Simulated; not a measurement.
# CaLi, PBE: a self-consistent calculation at fixed positions

Program: an electronic-structure code (development build), plane waves with its own PAW datasets. The cell is a known structure type with other elements put in, then strained and with its atoms displaced. It was generated, and needn't be a real material.

## Input

Lengths are in Å, energies in eV and positions fractional. Keys for the starting density, mixing and convergence are left out.

```yaml
crystal:
  lattice:
    - [0.041658, 2.634601, 2.62345]
    - [2.750741, 0.003227, 2.66188]
    - [2.77668, 2.698971, -0.022712]
  atoms:
    - { symbol: Ca, position: [0.040072, 0.037599, 0.950038] }
    - { symbol: Li, position: [0.507681, 0.506616, 0.487769] }
kpoints:
  mp_grid: { grid: [6, 6, 6], shift: [0.0, 0.0, 0.5] }
magnetization:
  spin_polarized: false
scf:
  occupations: { method: fermi_dirac }
  lower_state_search: "off"
hamiltonian:
  pseudopotentials: { kind: paw }
  xc: pbe
basis:
  ecutwfc: 420
```

## Result

- Free energy: -2019.9095 eV per cell, -1009.9547 eV per atom (its zero depends on the PAW datasets)
- Energy extrapolated to zero smearing: -2019.8723 eV per cell
- Valence electrons: 13
- k-points at the start of the run: 108
- Spin: not polarised

Electrons near each atom are the smooth valence density's integral over a sphere (radii in Å: Ca 1.40, Li 1.40). The spheres may overlap, only waves up to 11 Å⁻¹ are summed, and the values aren't ionic charges.

| Atom | Electrons |
|---|---|
| Ca 1 | 8.58 |
| Li 2 | 2.88 |

Long-wave Fourier components of the smooth valence density, as its integral over the cell times exp(-iG·r), in electrons:

| h k l | d, Å | Re | Im |
|---|---|---|---|
| 0 0 1 | 3.146 | 3.65 | 1.63 |
| 1 1 1 | 3.109 | 3.81 | -0.96 |
| 0 1 0 | 3.106 | 3.74 | -1.25 |
| 1 0 0 | 3.046 | 3.68 | -1.31 |
| 0 1 1 | 2.742 | 6.75 | 0.46 |
| 1 0 1 | 2.664 | 6.61 | 0.36 |
| 1 1 0 | 2.654 | 6.01 | -2.48 |
| 1 1 2 | 1.935 | 4.89 | 0.58 |
| 1 2 1 | 1.913 | 4.57 | -1.45 |
| 0 1 -1 | 1.902 | 4.31 | -1.94 |
| 1 0 -1 | 1.901 | 4.28 | -2.00 |
| 1 -1 0 | 1.887 | 4.77 | -0.06 |
| 2 1 1 | 1.859 | 4.38 | -1.43 |
| 0 1 2 | 1.657 | 1.05 | 0.84 |

This state isn't known to be the ground state.
